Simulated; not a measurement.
# N6Mg6B2, revPBE: a self-consistent calculation at fixed positions

Program: an electronic-structure code (development build), plane waves with its own PAW datasets. The cell is a known structure type with other elements put in, at an estimated volume, with no exact symmetry. It was generated, and needn't be a real material.

## Input

Lengths are in Å, energies in eV and positions fractional. Keys for the starting density, mixing and convergence are left out.

```yaml
crystal:
  lattice:
    - [1.78024388, 3.08947459, 0.00120236]
    - [-1.78714134, 3.09346196, -0.00316125]
    - [0.01974218, -0.0051161, 16.12106018]
  atoms:
    - { symbol: "N", position: [0.338847, 0.336654, 0.252708] }
    - { symbol: "N", position: [0.664856, 0.676251, 0.750413] }
    - { symbol: "N", position: [0.010055, 0.989889, 0.085787] }
    - { symbol: "N", position: [0.003369, 0.013534, 0.584198] }
    - { symbol: "N", position: [0.000384, 0.029091, 0.418854] }
    - { symbol: "N", position: [0.006423, 0.00856, 0.918211] }
    - { symbol: Mg, position: [0.323404, 0.355741, 0.12185] }
    - { symbol: Mg, position: [0.678667, 0.647028, 0.625753] }
    - { symbol: Mg, position: [0.33882, 0.322998, 0.3747] }
    - { symbol: Mg, position: [0.664813, 0.675579, 0.878987] }
    - { symbol: Mg, position: [0.028914, 0.000405, 0.251277] }
    - { symbol: Mg, position: [0.991538, 0.995223, 0.747721] }
    - { symbol: B, position: [0.014231, 0.999109, 0.996826] }
    - { symbol: B, position: [0.99545, 0.003286, 0.501724] }
kpoints:
  mp_grid: { grid: [6, 6, 2], shift: [0.0, 0.0, 0.0] }
magnetization:
  spin_polarized: false
scf:
  occupations: { method: fermi_dirac }
  lower_state_search: "off"
hamiltonian:
  pseudopotentials: { kind: paw }
  xc: revpbe
basis:
  ecutwfc: 420
```

## Result

- Free energy: -14190.2975 eV per cell, -1013.5927 eV per atom (its zero depends on the PAW datasets)
- Energy extrapolated to zero smearing: -14190.2974 eV per cell
- Valence electrons: 96
- k-points at the start of the run: 40
- Spin: not polarised

Electrons near each atom are the smooth valence density's integral over a sphere (radii in Å: N 1.02, Mg 1.40, B 1.15). The spheres may overlap, only waves up to 11 Å⁻¹ are summed, and the values aren't ionic charges.

| Atom | Electrons |
|---|---|
| N 1 | 4.96 |
| N 2 | 4.96 |
| N 3 | 5.07 |
| N 4 | 5.19 |
| N 5 | 5.17 |
| N 6 | 5.28 |
| Mg 7 | 9.40 |
| Mg 8 | 9.45 |
| Mg 9 | 9.48 |
| Mg 10 | 9.36 |
| Mg 11 | 9.52 |
| Mg 12 | 9.51 |
| B 13 | 4.38 |
| B 14 | 4.43 |

Long-wave Fourier components of the smooth valence density, as its integral over the cell times exp(-iG·r), in electrons:

| h k l | d, Å | Re | Im |
|---|---|---|---|
| 0 0 1 | 16.121 | 0.01 | 0.02 |
| 0 0 2 | 8.060 | -12.9 | -0.12 |
| 0 0 3 | 5.374 | 1.55 | 0.19 |
| 0 0 4 | 4.030 | -11.9 | 0.51 |
| 0 0 5 | 3.224 | -2.47 | 0.37 |
| 0 1 0 | 3.093 | 12.7 | -0.58 |
| 1 1 0 | 3.091 | 13.6 | -1.90 |
| 1 0 0 | 3.087 | 13.8 | -1.30 |
| 0 1 -1 | 3.039 | 23.1 | 1.71 |
| 1 1 -1 | 3.037 | -22.1 | 1.27 |
| 0 1 1 | 3.036 | -23.8 | 2.41 |
| 1 1 1 | 3.036 | 21.8 | 0.57 |
| 1 0 1 | 3.033 | -25.7 | -0.35 |
| 1 0 -1 | 3.031 | 25.2 | -1.15 |

This state isn't known to be the ground state.
